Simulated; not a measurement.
# Si4Y2, HSE06: a self-consistent calculation at fixed positions

Program: an electronic-structure code (development build), plane waves with its own PAW datasets. The cell is a known structure type with other elements put in, then strained and with its atoms displaced. It was generated, and needn't be a real material.

## Input

Lengths are in Å, energies in eV and positions fractional. Keys for the starting density, mixing and convergence are left out.

```yaml
crystal:
  lattice:
    - [-0.023019, 3.989537, 0.007248]
    - [4.043504, -0.023019, -0.139067]
    - [2.239674, 1.971301, -6.898828]
  atoms:
    - { symbol: Si, position: [0.401192, 0.412732, 0.170968] }
    - { symbol: Si, position: [0.161291, 0.692628, 0.66421] }
    - { symbol: Si, position: [0.353264, 0.849595, 0.330263] }
    - { symbol: Si, position: [0.618649, 0.589493, 0.828294] }
    - { symbol: "Y", position: [0.004254, 0.993654, 0.010976] }
    - { symbol: "Y", position: [0.752572, 0.230686, 0.508372] }
kpoints:
  mp_grid: { grid: [3, 3, 2], shift: [0, 0, 0] }
magnetization:
  spin_polarized: false
scf:
  occupations: { method: fermi_dirac }
hamiltonian:
  pseudopotentials: { kind: paw }
  xc: hse06
basis:
  ecutwfc: 420
```

## Result

The hybrid ran on the mesh above. Its free energy and density were then corrected to a 5×5×3 mesh, by adding the change that a PBE run showed between the two meshes.

- Free energy: -10250.2781 eV per cell, -1708.3797 eV per atom (its zero depends on the PAW datasets)
- Valence electrons: 38
- k-points at the start of the run: 10
- Spin: not polarised

Electrons near each atom are the smooth valence density's integral over a sphere (radii in Å: Si 1.40, Y 1.40). The spheres may overlap, only waves up to 11 Å⁻¹ are summed, and the values aren't ionic charges.

| Atom | Electrons |
|---|---|
| Si 1 | 3.76 |
| Si 2 | 3.81 |
| Si 3 | 3.79 |
| Si 4 | 3.77 |
| Y 5 | 8.93 |
| Y 6 | 8.96 |

Long-wave Fourier components of the smooth valence density, as its integral over the cell times exp(-iG·r), in electrons:

| h k l | d, Å | Re | Im |
|---|---|---|---|
| 0 0 1 | 6.821 | -0.17 | -0.21 |
| 0 1 1 | 3.944 | 2.61 | 3.38 |
| 1 0 0 | 3.832 | 3.79 | 3.66 |
| 1 0 1 | 3.826 | 2.83 | -3.73 |
| 0 1 0 | 3.801 | 4.80 | -3.12 |
| 0 0 2 | 3.410 | 8.69 | -1.54 |
| 0 1 2 | 3.126 | 5.63 | -6.13 |
| 1 0 -1 | 3.003 | 5.84 | -5.20 |
| 1 0 2 | 2.994 | 5.50 | 4.11 |
| 0 1 -1 | 2.922 | 4.23 | 5.44 |
| 1 -1 0 | 2.853 | 0.03 | 0.04 |
| 1 1 1 | 2.821 | -0.02 | -0.37 |
| 1 -1 -1 | 2.681 | 10.1 | -0.36 |
| 1 1 2 | 2.650 | 10.5 | -0.72 |

This state isn't known to be the ground state.
